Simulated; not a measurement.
# Fe2Cl4, a composed functional: a self-consistent calculation at fixed positions

Program: an electronic-structure code (development build), plane waves with its own PAW datasets. The cell is disordered. It was generated, and needn't be a real material.

## Input

Lengths are in Å, energies in eV and positions fractional. Keys for the starting density, mixing and convergence are left out.

```yaml
crystal:
  lattice:
    - [5.794762, 0.243522, 1.115832]
    - [-0.649004, 4.35104, -0.117172]
    - [-0.400358, 0.56655, 5.611371]
  atoms:
    - { symbol: Fe, position: [0.392225, 0.199633, 0.806074] }
    - { symbol: Fe, position: [0.242833, 0.687358, 0.425082] }
    - { symbol: Cl, position: [0.911104, 0.138785, 0.722335] }
    - { symbol: Cl, position: [0.737888, 0.569202, 0.448602] }
    - { symbol: Cl, position: [0.067899, 0.636951, 0.95432] }
    - { symbol: Cl, position: [0.615156, 0.714595, 0.018782] }
kpoints:
  mp_grid: { grid: [3, 4, 3], shift: [0.0, 0.0, 0.5] }
magnetization:
  spin_polarized: false
scf:
  occupations: { method: fermi_dirac }
  lower_state_search: "off"
hamiltonian:
  pseudopotentials: { kind: paw }
  xc: { exchange: r2scan, correlation: pbe }
basis:
  ecutwfc: 500
```

## Result

- Free energy: -13296.6211 eV per cell, -2216.1035 eV per atom (its zero depends on the PAW datasets)
- Energy extrapolated to zero smearing: -13296.5140 eV per cell
- Valence electrons: 60
- k-points at the start of the run: 19
- Spin: not polarised

Electrons near each atom are the smooth valence density's integral over a sphere (radii in Å: Fe 1.40, Cl 1.28). The spheres may overlap, only waves up to 11 Å⁻¹ are summed, and the values aren't ionic charges.

| Atom | Electrons |
|---|---|
| Fe 1 | 14.62 |
| Fe 2 | 14.60 |
| Cl 3 | 6.14 |
| Cl 4 | 6.11 |
| Cl 5 | 6.14 |
| Cl 6 | 6.14 |

Long-wave Fourier components of the smooth valence density, as the integral over the cell of the density times exp(-iG·r), in electrons:

| h k l | d, Å | Re | Im |
|---|---|---|---|
| 1 0 0 | 5.819 | -4.97 | -12.6 |
| 0 0 1 | 5.585 | -2.89 | 11.7 |
| 0 1 0 | 4.354 | -6.75 | 6.66 |
| 1 0 1 | 4.326 | -2.01 | 1.05 |
| 1 0 -1 | 3.787 | -5.41 | 8.78 |
| 1 -1 0 | 3.707 | -4.95 | -5.91 |
| 0 1 1 | 3.609 | 24.6 | 1.11 |
| 1 1 0 | 3.301 | 0.37 | 6.93 |
| 0 1 -1 | 3.282 | -13.7 | -16.5 |
| 1 -1 1 | 3.090 | 17.0 | 3.29 |
| 1 -1 -1 | 3.087 | 0.87 | -11.6 |
| 1 1 1 | 3.048 | -19.4 | -8.79 |
| 2 0 0 | 2.910 | -7.88 | 6.49 |
| 0 0 2 | 2.792 | 3.40 | 17.5 |

This state isn't known to be the ground state. Spin polarisation was switched off, and a magnetic state may lie much lower.
